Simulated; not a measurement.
# Eu2O2Au2, HSE06: a self-consistent calculation at fixed positions

Program: an electronic-structure code (development build), plane waves with its own PAW datasets. The cell is a known structure type with other elements put in, at an estimated volume. It was generated, and needn't be a real material.

## Input

Lengths are in Å, energies in eV and positions fractional. Keys for the starting density, mixing and convergence are left out.

```yaml
crystal:
  lattice:
    - [3.580087, 0.0, 0.0]
    - [0.0, 3.580087, 0.0]
    - [0.0, 0.0, 8.236083]
  atoms:
    - { symbol: Eu, position: [0.0, 0.5, 0.12] }
    - { symbol: Eu, position: [0.5, 0.0, 0.88] }
    - { symbol: O, position: [0.0, 0.0, 0.0] }
    - { symbol: O, position: [0.5, 0.5, 0.0] }
    - { symbol: Au, position: [0.0, 0.5, 0.675] }
    - { symbol: Au, position: [0.5, 0.0, 0.325] }
kpoints:
  mp_grid: { grid: [3, 3, 1], shift: [0, 0, 0] }
magnetization:
  spin_polarized: false
scf:
  occupations: { method: fermi_dirac }
hamiltonian:
  pseudopotentials: { kind: paw }
  xc: hse06
basis:
  ecutwfc: 420
```

## Result

The hybrid ran on the mesh above. Its free energy and density were then corrected to a 5×5×3 mesh, by adding the change that a PBE run showed between the two meshes.

- Free energy: -44964.4591 eV per cell, -7494.0765 eV per atom (its zero depends on the PAW datasets)
- Valence electrons: 84
- Spin: not polarised

Electrons near each atom are the smooth valence density's integral over a sphere (radii in Å: Eu 1.40, O 0.95, Au 1.40). The spheres may overlap, only waves up to 11 Å⁻¹ are summed, and the values aren't ionic charges.

| Atom | Electrons |
|---|---|
| Eu 1 | 15.48 |
| Eu 2 | 15.48 |
| O 3 | 6.06 |
| O 4 | 6.06 |
| Au 5 | 17.84 |
| Au 6 | 17.84 |

Long-wave Fourier components of the smooth valence density, as its integral over the cell times exp(-iG·r), in electrons:

| h k l | d, Å | Re | Im |
|---|---|---|---|
| 0 0 1 | 8.236 | 18.0 | 0.00 |
| 0 0 2 | 4.118 | -5.29 | 0.00 |
| 0 1 1 | 3.283 | 0.00 | -8.51 |
| 0 1 -1 | 3.283 | 0.00 | 8.51 |
| 1 0 1 | 3.283 | 0.00 | 8.51 |
| 1 0 -1 | 3.283 | 0.00 | -8.51 |
| 0 0 3 | 2.745 | 18.7 | 0.00 |
| 0 1 2 | 2.702 | 0.00 | 34.5 |
| 0 1 -2 | 2.702 | 0.00 | -34.5 |
| 1 0 2 | 2.702 | 0.00 | -34.5 |
| 1 0 -2 | 2.702 | 0.00 | 34.5 |
| 1 1 0 | 2.531 | -27.8 | 0.00 |
| 1 -1 0 | 2.531 | -27.8 | 0.00 |
| 1 1 1 | 2.420 | 5.06 | 0.00 |

A later search on this cell and these settings reached a lower state, so the state above isn't the ground state.
